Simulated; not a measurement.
# TaPb2, a composed functional: a self-consistent calculation at fixed positions

Program: an electronic-structure code (development build), plane waves with its own PAW datasets. The cell is a known structure type with other elements put in, at an estimated volume. It was generated, and needn't be a real material.

## Input

Lengths are in Å, energies in eV and positions fractional. Keys for the starting density, mixing and convergence are left out.

```yaml
crystal:
  lattice:
    - [4.414699, 0.0, 0.0]
    - [-2.207349, 3.823247, 0.0]
    - [0.0, 0.0, 4.46318]
  atoms:
    - { symbol: Ta, position: [0.0, 0.0, 0.0] }
    - { symbol: Pb, position: [0.3333, 0.6667, 0.5] }
    - { symbol: Pb, position: [0.6666, 0.3333, 0.5] }
kpoints:
  mp_grid: { grid: [5, 5, 4], shift: [0.0, 0.0, 0.0] }
magnetization:
  spin_polarized: false
scf:
  occupations: { method: tetrahedron }
  lower_state_search: "off"
hamiltonian:
  pseudopotentials: { kind: paw }
  xc:
    exchange: { pbe: { weight: 1.0, kappa: 0.671, mu: 0.2087 } }
    correlation: pbe
basis:
  ecutwfc: 420
```

## Result

- Free energy: -33671.0074 eV per cell, -11223.6691 eV per atom (its zero depends on the PAW datasets)
- Valence electrons: 41
- k-points at the start of the run: 27
- Spin: not polarised

Electrons near each atom are the smooth valence density's integral over a sphere (radii in Å: Ta 1.40, Pb 1.40). The spheres may overlap, only waves up to 11 Å⁻¹ are summed, and the values aren't ionic charges.

| Atom | Electrons |
|---|---|
| Ta 1 | 10.80 |
| Pb 2 | 12.45 |
| Pb 3 | 12.45 |

Long-wave Fourier components of the smooth valence density, as its integral over the cell times exp(-iG·r), in electrons:

| h k l | d, Å | Re | Im |
|---|---|---|---|
| 0 0 1 | 4.463 | -11.2 | 0.00 |
| 0 1 0 | 3.823 | -1.03 | 0.00 |
| 1 0 0 | 3.823 | -1.04 | 0.00 |
| 1 -1 0 | 3.823 | -1.04 | 0.00 |
| 0 1 1 | 2.904 | 13.4 | 0.00 |
| 0 1 -1 | 2.904 | 13.4 | 0.00 |
| 1 0 1 | 2.904 | 13.4 | 0.00 |
| 1 0 -1 | 2.904 | 13.4 | 0.00 |
| 1 -1 1 | 2.904 | 13.4 | 0.00 |
| 1 -1 -1 | 2.904 | 13.4 | 0.00 |
| 0 0 2 | 2.232 | 14.4 | 0.00 |
| 1 1 0 | 2.207 | 14.2 | 0.00 |
| 1 -2 0 | 2.207 | 14.2 | 0.00 |
| 2 -1 0 | 2.207 | 14.2 | 0.01 |

This state isn't known to be the ground state.
